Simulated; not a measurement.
# Se6Ge2Ag2, HSE06: a self-consistent calculation at fixed positions

Program: an electronic-structure code (development build), plane waves with its own PAW datasets. The cell is a known structure type with other elements put in, at an estimated volume. It was generated, and needn't be a real material.

## Input

Lengths are in Å, energies in eV and positions fractional. Keys for the starting density, mixing and convergence are left out.

```yaml
crystal:
  lattice:
    - [-2.829459, 0.0, 6.39107]
    - [6.12963, 0.0, 0.0]
    - [1.650085, 6.018593, 3.195535]
  atoms:
    - { symbol: Se, position: [0.07831, 0.09689, 0.86722] }
    - { symbol: Se, position: [0.94553, 0.46411, 0.13278] }
    - { symbol: Ge, position: [0.7241, 0.8051, 0.0478] }
    - { symbol: Ge, position: [0.7719, 0.3529, 0.9522] }
    - { symbol: Se, position: [0.51661, 0.96001, 0.10538] }
    - { symbol: Se, position: [0.62199, 0.56539, 0.89462] }
    - { symbol: Se, position: [0.69343, 0.57983, 0.33474] }
    - { symbol: Se, position: [0.02817, 0.41457, 0.66526] }
    - { symbol: Ag, position: [0.11348, 0.0855, 0.35108] }
    - { symbol: Ag, position: [0.46456, 0.93658, 0.64892] }
kpoints:
  mp_grid: { grid: [2, 2, 2], shift: [0, 0, 0] }
magnetization:
  spin_polarized: false
scf:
  occupations: { method: fermi_dirac }
hamiltonian:
  pseudopotentials: { kind: paw }
  xc: hse06
basis:
  ecutwfc: 420
```

## Result

The hybrid ran on the mesh above. Its free energy and density were then corrected to a 3×4×3 mesh, by adding the change that a PBE run showed between the two meshes.

- Free energy: -56592.5833 eV per cell, -5659.2583 eV per atom (its zero depends on the PAW datasets)
- Valence electrons: 162
- k-points at the start of the run: 6
- Spin: not polarised

Electrons near each atom are the smooth valence density's integral over a sphere (radii in Å: Se 1.40, Ge 1.40, Ag 1.40). The spheres may overlap, only waves up to 11 Å⁻¹ are summed, and the values aren't ionic charges.

| Atom | Electrons |
|---|---|
| Se 1 | 15.38 |
| Se 2 | 15.38 |
| Ge 3 | 14.86 |
| Ge 4 | 14.86 |
| Se 5 | 15.78 |
| Se 6 | 15.78 |
| Se 7 | 15.39 |
| Se 8 | 15.39 |
| Ag 9 | 17.77 |
| Ag 10 | 17.77 |

Long-wave Fourier components of the smooth valence density, as its integral over the cell times exp(-iG·r), in electrons:

| h k l | d, Å | Re | Im |
|---|---|---|---|
| 0 0 1 | 6.019 | 30.9 | 0.00 |
| 1 0 0 | 5.645 | 6.57 | 29.7 |
| 1 0 1 | 5.645 | 6.57 | 29.7 |
| 0 1 1 | 5.081 | -0.67 | 2.72 |
| 0 1 0 | 5.081 | 0.67 | -2.72 |
| 1 -1 1 | 4.038 | -12.1 | -12.7 |
| 1 -1 -1 | 4.038 | 12.1 | 12.7 |
| 1 0 2 | 3.398 | -13.0 | 31.6 |
| 1 0 -1 | 3.398 | -13.0 | 31.6 |
| 2 -1 0 | 3.307 | 21.8 | 4.39 |
| 2 -1 1 | 3.307 | -21.8 | -4.39 |
| 0 1 2 | 3.263 | 14.4 | -2.36 |
| 0 1 -1 | 3.263 | -14.4 | 2.37 |
| 2 0 1 | 3.196 | -10.4 | 13.4 |

This state isn't known to be the ground state.
